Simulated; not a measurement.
# MnCsRb2F6, a composed functional: a self-consistent calculation at fixed positions

Program: an electronic-structure code (development build), plane waves with its own PAW datasets. The cell is a known structure type with other elements put in, at an estimated volume. It was generated, and needn't be a real material.

## Input

Lengths are in Å, energies in eV and positions fractional. Keys for the starting density, mixing and convergence are left out.

```yaml
crystal:
  lattice:
    - [0.0, 4.517525, 4.517525]
    - [4.517525, 0.0, 4.517525]
    - [4.517525, 4.517525, 0.0]
  atoms:
    - { symbol: Mn, position: [0.0, 0.0, 0.0] }
    - { symbol: Cs, position: [0.5, 0.5, 0.5] }
    - { symbol: Rb, position: [0.25, 0.25, 0.25] }
    - { symbol: Rb, position: [0.75, 0.75, 0.75] }
    - { symbol: F, position: [0.213, 0.213, 0.787] }
    - { symbol: F, position: [0.787, 0.787, 0.213] }
    - { symbol: F, position: [0.787, 0.213, 0.213] }
    - { symbol: F, position: [0.213, 0.787, 0.787] }
    - { symbol: F, position: [0.213, 0.787, 0.213] }
    - { symbol: F, position: [0.787, 0.213, 0.787] }
kpoints:
  mp_grid: { grid: [4, 4, 4], shift: [0.0, 0.0, 0.0] }
magnetization:
  spin_polarized: false
scf:
  occupations: { method: gaussian, width: 0.2864 }
  lower_state_search: "off"
hamiltonian:
  pseudopotentials: { kind: paw }
  xc: { exchange: { rpw86: 0.13, b88: 0.87 }, correlation: pbe }
basis:
  ecutwfc: 420
```

## Result

- Free energy: -21043.3186 eV per cell, -2104.3319 eV per atom (its zero depends on the PAW datasets)
- Energy extrapolated to zero smearing: -21043.0993 eV per cell
- Valence electrons: 84
- k-points at the start of the run: 8
- Spin: not polarised

Electrons near each atom are the smooth valence density's integral over a sphere (radii in Å: Mn 1.40, Cs 1.40, Rb 1.40, F 0.96). The spheres may overlap, only waves up to 11 Å⁻¹ are summed, and the values aren't ionic charges.

| Atom | Electrons |
|---|---|
| Mn 1 | 15.35 |
| Cs 2 | 6.84 |
| Rb 3 | 7.44 |
| Rb 4 | 7.44 |
| F 5 | 6.71 |
| F 6 | 6.71 |
| F 7 | 6.71 |
| F 8 | 6.71 |
| F 9 | 6.71 |
| F 10 | 6.71 |

Long-wave Fourier components of the smooth valence density, as its integral over the cell times exp(-iG·r), in electrons:

| h k l | d, Å | Re | Im |
|---|---|---|---|
| 0 0 1 | 5.216 | 15.8 | 0.00 |
| 0 1 0 | 5.216 | 15.8 | 0.00 |
| 1 0 0 | 5.216 | 15.8 | 0.00 |
| 1 1 1 | 5.216 | 15.8 | 0.00 |
| 0 1 1 | 4.518 | 19.7 | 0.00 |
| 1 0 1 | 4.518 | 19.7 | 0.00 |
| 1 1 0 | 4.518 | 19.7 | 0.00 |
| 0 1 -1 | 3.194 | 14.0 | 0.00 |
| 1 0 -1 | 3.194 | 14.0 | 0.00 |
| 1 1 2 | 3.194 | 14.0 | 0.00 |
| 1 2 1 | 3.194 | 14.0 | 0.00 |
| 1 -1 0 | 3.194 | 14.0 | 0.00 |
| 2 1 1 | 3.194 | 14.0 | 0.00 |
| 0 1 2 | 2.724 | 5.30 | 0.00 |

This state isn't known to be the ground state.
